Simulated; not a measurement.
# TmBa2Si2, PBE: a self-consistent calculation at fixed positions

Program: an electronic-structure code (development build), plane waves with its own PAW datasets. The cell is a known structure type with other elements put in, then strained and with its atoms displaced. It was generated, and needn't be a real material.

## Input

Lengths are in Å, energies in eV and positions fractional. Keys for the starting density, mixing and convergence are left out.

```yaml
crystal:
  lattice:
    - [0.078462, 4.761801, -0.067885]
    - [4.960454, 0.078462, 0.025722]
    - [2.488445, 2.501981, -6.052614]
  atoms:
    - { symbol: Tm, position: [0.035616, 0.971511, 0.99672] }
    - { symbol: Ba, position: [0.768896, 0.262897, 0.500594] }
    - { symbol: Ba, position: [0.24579, 0.762921, 0.482671] }
    - { symbol: Si, position: [0.378388, 0.373029, 0.235374] }
    - { symbol: Si, position: [0.602531, 0.575958, 0.777476] }
kpoints:
  mp_grid: { grid: [4, 4, 3], shift: [0.0, 0.0, 0.0] }
magnetization:
  spin_polarized: false
scf:
  occupations: { method: fermi_dirac }
  lower_state_search: "off"
hamiltonian:
  pseudopotentials: { kind: paw }
  xc: pbe
basis:
  ecutwfc: 420
```

## Result

- Free energy: -26079.9572 eV per cell, -5215.9914 eV per atom (its zero depends on the PAW datasets)
- Energy extrapolated to zero smearing: -26079.7197 eV per cell
- Valence electrons: 51
- k-points at the start of the run: 26
- Spin: not polarised

Electrons near each atom are the smooth valence density's integral over a sphere (radii in Å: Tm 1.40, Ba 1.40, Si 1.40). The spheres may overlap, only waves up to 11 Å⁻¹ are summed, and the values aren't ionic charges.

| Atom | Electrons |
|---|---|
| Tm 1 | 20.74 |
| Ba 2 | 7.64 |
| Ba 3 | 7.61 |
| Si 4 | 3.28 |
| Si 5 | 3.19 |

Long-wave Fourier components of the smooth valence density, as its integral over the cell times exp(-iG·r), in electrons:

| h k l | d, Å | Re | Im |
|---|---|---|---|
| 0 0 1 | 6.029 | 6.41 | -0.39 |
| 0 1 0 | 4.604 | 14.8 | 2.73 |
| 0 1 1 | 4.568 | 15.9 | 3.33 |
| 1 0 1 | 4.470 | 13.4 | -3.90 |
| 1 0 0 | 4.385 | 15.6 | -4.43 |
| 1 1 1 | 3.490 | 11.5 | 0.78 |
| 1 -1 0 | 3.379 | 10.0 | -7.16 |
| 0 1 -1 | 3.139 | 16.8 | 2.90 |
| 1 0 2 | 3.114 | 18.7 | -2.85 |
| 0 1 2 | 3.106 | 16.5 | 3.68 |
| 1 1 2 | 3.038 | 22.7 | -0.23 |
| 1 0 -1 | 3.029 | 16.6 | -3.67 |
| 0 0 2 | 3.015 | 20.4 | 1.55 |
| 1 1 0 | 3.004 | 22.9 | -1.45 |

This state isn't known to be the ground state.
